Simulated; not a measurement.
# Si2Co6Y6, r2SCAN: a self-consistent calculation at fixed positions

Program: an electronic-structure code (development build), plane waves with its own PAW datasets. The cell is a known structure type with other elements put in, at an estimated volume. It was generated, and needn't be a real material.

## Input

Lengths are in Å, energies in eV and positions fractional. Keys for the starting density, mixing and convergence are left out.

```yaml
crystal:
  lattice:
    - [4.121355, 0.0, 0.0]
    - [2.060678, -5.08381, 0.0]
    - [0.0, 0.0, -13.084147]
  atoms:
    - { symbol: Si, position: [0.0, 0.0, 0.0] }
    - { symbol: Si, position: [0.0, 0.0, 0.5] }
    - { symbol: Co, position: [0.6912, 0.6176, 0.75] }
    - { symbol: Co, position: [0.3088, 0.3824, 0.25] }
    - { symbol: "Y", position: [0.0017, 0.9966, 0.75] }
    - { symbol: "Y", position: [0.9983, 0.0034, 0.25] }
    - { symbol: Co, position: [0.5714, 0.8572, 0.9114] }
    - { symbol: Co, position: [0.4286, 0.1428, 0.4114] }
    - { symbol: Co, position: [0.4286, 0.1428, 0.0886] }
    - { symbol: Co, position: [0.5714, 0.8572, 0.5886] }
    - { symbol: "Y", position: [0.289, 0.422, 0.8959] }
    - { symbol: "Y", position: [0.711, 0.578, 0.3959] }
    - { symbol: "Y", position: [0.711, 0.578, 0.1041] }
    - { symbol: "Y", position: [0.289, 0.422, 0.6041] }
kpoints:
  mp_grid: { grid: [5, 4, 2], shift: [0.0, 0.5, 0.5] }
magnetization:
  spin_polarized: false
scf:
  occupations: { method: fermi_dirac }
  lower_state_search: "off"
hamiltonian:
  pseudopotentials: { kind: paw }
  xc: r2scan
basis:
  ecutwfc: 500
```

## Result

- Free energy: -55229.0613 eV per cell, -3944.9330 eV per atom (its zero depends on the PAW datasets)
- Energy extrapolated to zero smearing: -55228.8103 eV per cell
- Valence electrons: 176
- k-points at the start of the run: 10
- Spin: not polarised

Electrons near each atom are the smooth valence density's integral over a sphere (radii in Å: Si 1.40, Co 1.39, Y 1.40). The spheres may overlap, only waves up to 11 Å⁻¹ are summed, and the values aren't ionic charges.

| Atom | Electrons |
|---|---|
| Si 1 | 3.37 |
| Si 2 | 3.37 |
| Co 3 | 16.67 |
| Co 4 | 16.67 |
| Y 5 | 8.90 |
| Y 6 | 8.90 |
| Co 7 | 16.77 |
| Co 8 | 16.77 |
| Co 9 | 16.77 |
| Co 10 | 16.77 |
| Y 11 | 8.86 |
| Y 12 | 8.86 |
| Y 13 | 8.86 |
| Y 14 | 8.86 |

Long-wave Fourier components of the smooth valence density, as its integral over the cell times exp(-iG·r), in electrons:

| h k l | d, Å | Re | Im |
|---|---|---|---|
| 0 0 2 | 6.542 | -6.30 | 0.00 |
| 0 1 0 | 5.084 | 8.27 | 0.00 |
| 0 1 1 | 4.739 | -36.5 | 0.00 |
| 0 1 -1 | 4.739 | 36.5 | 0.00 |
| 0 1 2 | 4.014 | 20.7 | 0.00 |
| 0 1 -2 | 4.014 | 20.7 | 0.00 |
| 1 0 0 | 3.820 | -50.3 | 0.00 |
| 1 1 0 | 3.820 | -50.3 | 0.00 |
| 1 0 1 | 3.667 | -23.3 | 0.00 |
| 1 0 -1 | 3.667 | 23.3 | 0.00 |
| 1 1 1 | 3.667 | 23.3 | 0.00 |
| 1 1 -1 | 3.667 | -23.3 | 0.00 |
| 0 1 3 | 3.310 | -13.1 | 0.00 |
| 0 1 -3 | 3.310 | 13.1 | 0.00 |

This state isn't known to be the ground state.
